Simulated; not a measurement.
# Se4I4As4, PBE: a self-consistent calculation at fixed positions

Program: an electronic-structure code (development build), plane waves with its own PAW datasets. The cell matches entry 1530126 of the Crystallography Open Database, at 1.002 times its volume per atom.

## Input

Lengths are in Å, energies in eV and positions fractional. Keys for the starting density, mixing and convergence are left out.

```yaml
crystal:
  lattice:
    - [8.844809, 0.0, 0.0]
    - [0.0, 4.191753, 0.0]
    - [-0.660174, 0.0, 9.759119]
  atoms:
    - { symbol: Se, position: [0.097, 0.0389, 0.1814] }
    - { symbol: Se, position: [0.403, 0.5389, 0.3186] }
    - { symbol: Se, position: [0.903, 0.9611, 0.8186] }
    - { symbol: Se, position: [0.597, 0.4611, 0.6814] }
    - { symbol: I, position: [0.2758, 0.4894, 0.9181] }
    - { symbol: I, position: [0.2242, 0.9894, 0.5819] }
    - { symbol: I, position: [0.7242, 0.5106, 0.0819] }
    - { symbol: I, position: [0.7758, 0.0106, 0.4181] }
    - { symbol: As, position: [0.3579, 0.1378, 0.1392] }
    - { symbol: As, position: [0.1421, 0.6378, 0.3608] }
    - { symbol: As, position: [0.6421, 0.8622, 0.8608] }
    - { symbol: As, position: [0.8579, 0.3622, 0.6392] }
kpoints:
  mp_grid: { grid: [2, 4, 2], shift: [0.0, 0.5, 0.0] }
magnetization:
  spin_polarized: false
scf:
  occupations: { method: fermi_dirac }
  lower_state_search: "off"
hamiltonian:
  pseudopotentials: { kind: paw }
  xc: pbe
basis:
  ecutwfc: 420
```

## Result

- Free energy: -71354.2790 eV per cell, -5946.1899 eV per atom (its zero depends on the PAW datasets)
- Energy extrapolated to zero smearing: -71354.2788 eV per cell
- Valence electrons: 192
- k-points at the start of the run: 8
- Spin: not polarised

Electrons near each atom are the smooth valence density's integral over a sphere (radii in Å: Se 1.40, I 1.40, As 1.40). The spheres may overlap, only waves up to 11 Å⁻¹ are summed, and the values aren't ionic charges.

| Atom | Electrons |
|---|---|
| Se 1 | 15.00 |
| Se 2 | 15.00 |
| Se 3 | 15.00 |
| Se 4 | 15.00 |
| I 5 | 15.06 |
| I 6 | 15.06 |
| I 7 | 15.06 |
| I 8 | 15.06 |
| As 9 | 13.88 |
| As 10 | 13.88 |
| As 11 | 13.88 |
| As 12 | 13.88 |

Long-wave Fourier components of the smooth valence density, as the integral over the cell of the density times exp(-iG·r), in electrons:

| h k l | d, Å | Re | Im |
|---|---|---|---|
| 1 0 -1 | 6.777 | 23.3 | 0.00 |
| 1 0 1 | 6.336 | -43.2 | 0.00 |
| 0 0 2 | 4.880 | -15.9 | 0.00 |
| 2 0 0 | 4.412 | -41.5 | 0.00 |
| 0 1 1 | 3.852 | -3.00 | 0.00 |
| 0 1 -1 | 3.852 | -3.00 | 0.00 |
| 1 1 0 | 3.786 | 28.5 | 0.00 |
| 1 -1 0 | 3.786 | 28.5 | 0.00 |
| 1 1 -1 | 3.565 | -29.1 | 0.00 |
| 1 -1 -1 | 3.565 | 29.1 | 0.00 |
| 1 1 1 | 3.496 | -14.7 | 0.00 |
| 1 -1 1 | 3.496 | 14.7 | 0.00 |
| 2 0 -2 | 3.389 | -26.2 | 0.00 |
| 0 1 2 | 3.180 | -36.3 | 0.00 |

This state isn't known to be the ground state.
